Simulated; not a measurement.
# PbLi2Pd, a composed functional: a self-consistent calculation at fixed positions

Program: an electronic-structure code (development build), plane waves with its own PAW datasets. The cell is a known structure type with other elements put in, then strained and with its atoms displaced. It was generated, and needn't be a real material.

## Input

Lengths are in Å, energies in eV and positions fractional. Keys for the starting density, mixing and convergence are left out.

```yaml
crystal:
  lattice:
    - [0.049977, 3.301058, 3.305865]
    - [3.390963, -0.037042, 3.392885]
    - [3.322608, 3.319721, 0.031313]
  atoms:
    - { symbol: Pb, position: [0.994402, 0.967728, 0.980922] }
    - { symbol: Li, position: [0.312675, 0.284343, 0.213349] }
    - { symbol: Li, position: [0.560564, 0.519746, 0.518934] }
    - { symbol: Pd, position: [0.729861, 0.769619, 0.766796], spin: 1.0 }
kpoints:
  mp_grid: { grid: [3, 3, 3], shift: [0, 0, 0] }
magnetization:
  spin_polarized: true
scf:
  occupations: { method: cold, width: 0.0295 }
hamiltonian:
  pseudopotentials: { kind: paw }
  xc: { preset: r2scan0, exx: 0.063 }
basis:
  ecutwfc: 500
```

## Result

The hybrid ran on the mesh above. Its free energy and density were then corrected to a 5×5×5 mesh, by adding the change that an r2SCAN run showed between the two meshes.

- Free energy: -19317.3225 eV per cell, -4829.3306 eV per atom (its zero depends on the PAW datasets)
- Valence electrons: 38
- k-points at the start of the run: 14
- Spin: collinear
- Total spin moment of the cell: about 0.0 μB

Electrons near each atom are the smooth valence density's integral over a sphere (radii in Å: Pb 1.40, Li 1.40, Pd 1.40). The spheres may overlap, only waves up to 11 Å⁻¹ are summed, and the values aren't ionic charges. The spin moments are the program's own, from other spheres that don't overlap.

| Atom | Electrons | Spin moment, μB |
|---|---|---|
| Pb 1 | 12.15 | 0.02 |
| Li 2 | 2.71 | 0.01 |
| Li 3 | 2.68 | 0.01 |
| Pd 4 | 17.28 | 0.03 |

Long-wave Fourier components of the smooth valence density, as the integral over the cell of the density times exp(-iG·r), in electrons:

| h k l | d, Å | Re | Im |
|---|---|---|---|
| 0 1 0 | 3.921 | 8.41 | 13.9 |
| 1 1 1 | 3.863 | 6.46 | -7.28 |
| 0 0 1 | 3.815 | 9.07 | 13.0 |
| 1 0 0 | 3.787 | 4.73 | 12.7 |
| 1 1 0 | 3.332 | -4.44 | 2.08 |
| 0 1 1 | 3.330 | -4.47 | 4.99 |
| 1 0 1 | 3.329 | -4.64 | 0.39 |
| 1 2 1 | 2.398 | 16.4 | -1.11 |
| 0 1 -1 | 2.374 | 17.9 | -0.41 |
| 1 -1 0 | 2.360 | 17.5 | 0.68 |
| 1 1 2 | 2.348 | 16.6 | -0.68 |
| 2 1 1 | 2.336 | 16.1 | -0.16 |
| 1 0 -1 | 2.315 | 16.9 | 0.28 |
| 1 2 0 | 2.039 | 2.96 | -3.75 |

This state isn't known to be the ground state. The atoms' spin moments are those before the correction to the finer mesh.
